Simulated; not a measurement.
# CuMg3F12K4, PBE: a self-consistent calculation at fixed positions

Program: an electronic-structure code (development build), plane waves with its own PAW datasets. The cell is a crystal's, with a point defect. It was generated, and needn't be a real material.

## Input

Lengths are in Å, energies in eV and positions fractional. Keys for the starting density, mixing and convergence are left out.

```yaml
crystal:
  lattice:
    - [4.04268585, 4.04268585, 0.0]
    - [-4.04268585, 4.04268585, 0.0]
    - [0.0, 0.0, 8.08537171]
  atoms:
    - { symbol: Cu, position: [0.0, 0.0, 0.0], spin: 1.0 }
    - { symbol: Mg, position: [0.0, 0.0, 0.5] }
    - { symbol: Mg, position: [0.5, 0.5, 0.0] }
    - { symbol: Mg, position: [0.5, 0.5, 0.5] }
    - { symbol: F, position: [0.24583799, 0.75416201, 0.0] }
    - { symbol: F, position: [0.25, 0.75, 0.5] }
    - { symbol: F, position: [0.75416201, 0.24583799, 0.0] }
    - { symbol: F, position: [0.75, 0.25, 0.5] }
    - { symbol: F, position: [0.24583799, 0.24583799, 0.0] }
    - { symbol: F, position: [0.25, 0.25, 0.5] }
    - { symbol: F, position: [0.75416201, 0.75416201, 0.0] }
    - { symbol: F, position: [0.75, 0.75, 0.5] }
    - { symbol: F, position: [0.0, 0.0, 0.24583799] }
    - { symbol: F, position: [0.0, 0.0, 0.75416201] }
    - { symbol: F, position: [0.5, 0.5, 0.25] }
    - { symbol: F, position: [0.5, 0.5, 0.75] }
    - { symbol: K, position: [0.5, 0.0, 0.25] }
    - { symbol: K, position: [0.5, 0.0, 0.75] }
    - { symbol: K, position: [0.0, 0.5, 0.25] }
    - { symbol: K, position: [0.0, 0.5, 0.75] }
kpoints:
  mp_grid: { grid: [3, 3, 3], shift: [0.5, 0.5, 0.5] }
magnetization:
  spin_polarized: true
scf:
  occupations: { method: gaussian, width: 0.0403 }
hamiltonian:
  pseudopotentials: { kind: paw }
  xc: pbe
basis:
  ecutwfc: 420
```

## Result

- Free energy: -28273.7896 eV per cell, -1413.6895 eV per atom (its zero depends on the PAW datasets)
- Energy extrapolated to zero smearing: -28273.7844 eV per cell
- Valence electrons: 169
- k-points at the start of the run: 6
- Spin: collinear
- Total spin moment of the cell: about 1.0 μB

Electrons near each atom are the smooth valence density's integral over a sphere (radii in Å: Cu 1.40, Mg 1.40, F 0.96, K 1.40). The spheres may overlap, only waves up to 11 Å⁻¹ are summed, and the values aren't ionic charges. The spin moments are the program's own, from other spheres that don't overlap.

| Atom | Electrons | Spin moment, μB |
|---|---|---|
| Cu 1 | 18.92 | 0.76 |
| Mg 2 | 9.65 | 0.00 |
| Mg 3 | 9.57 | 0.00 |
| Mg 4 | 9.70 | 0.00 |
| F 5 | 6.73 | 0.04 |
| F 6 | 6.75 | 0.00 |
| F 7 | 6.73 | 0.04 |
| F 8 | 6.75 | 0.00 |
| F 9 | 6.73 | 0.04 |
| F 10 | 6.75 | 0.00 |
| F 11 | 6.73 | 0.04 |
| F 12 | 6.75 | 0.00 |
| F 13 | 6.74 | 0.04 |
| F 14 | 6.74 | 0.04 |
| F 15 | 6.75 | 0.00 |
| F 16 | 6.75 | 0.00 |
| K 17 | 7.85 | 0.00 |
| K 18 | 7.85 | 0.00 |
| K 19 | 7.85 | 0.00 |
| K 20 | 7.85 | 0.00 |

Long-wave Fourier components of the smooth valence density, as its integral over the cell times exp(-iG·r), in electrons:

| h k l | d, Å | Re | Im |
|---|---|---|---|
| 0 0 1 | 8.085 | 9.15 | 0.00 |
| 0 1 0 | 5.717 | 9.27 | 0.00 |
| 1 0 0 | 5.717 | 9.27 | 0.00 |
| 0 1 1 | 4.668 | 9.35 | 0.00 |
| 0 1 -1 | 4.668 | 9.35 | 0.00 |
| 1 0 1 | 4.668 | 9.35 | 0.00 |
| 1 0 -1 | 4.668 | 9.35 | 0.00 |
| 0 0 2 | 4.043 | 39.3 | 0.00 |
| 1 1 0 | 4.043 | 39.3 | 0.00 |
| 1 -1 0 | 4.043 | 39.3 | 0.00 |
| 1 1 1 | 3.616 | 8.17 | 0.00 |
| 1 1 -1 | 3.616 | 8.17 | 0.00 |
| 1 -1 1 | 3.616 | 8.17 | 0.00 |
| 1 -1 -1 | 3.616 | 8.17 | 0.00 |

This state isn't known to be the ground state.
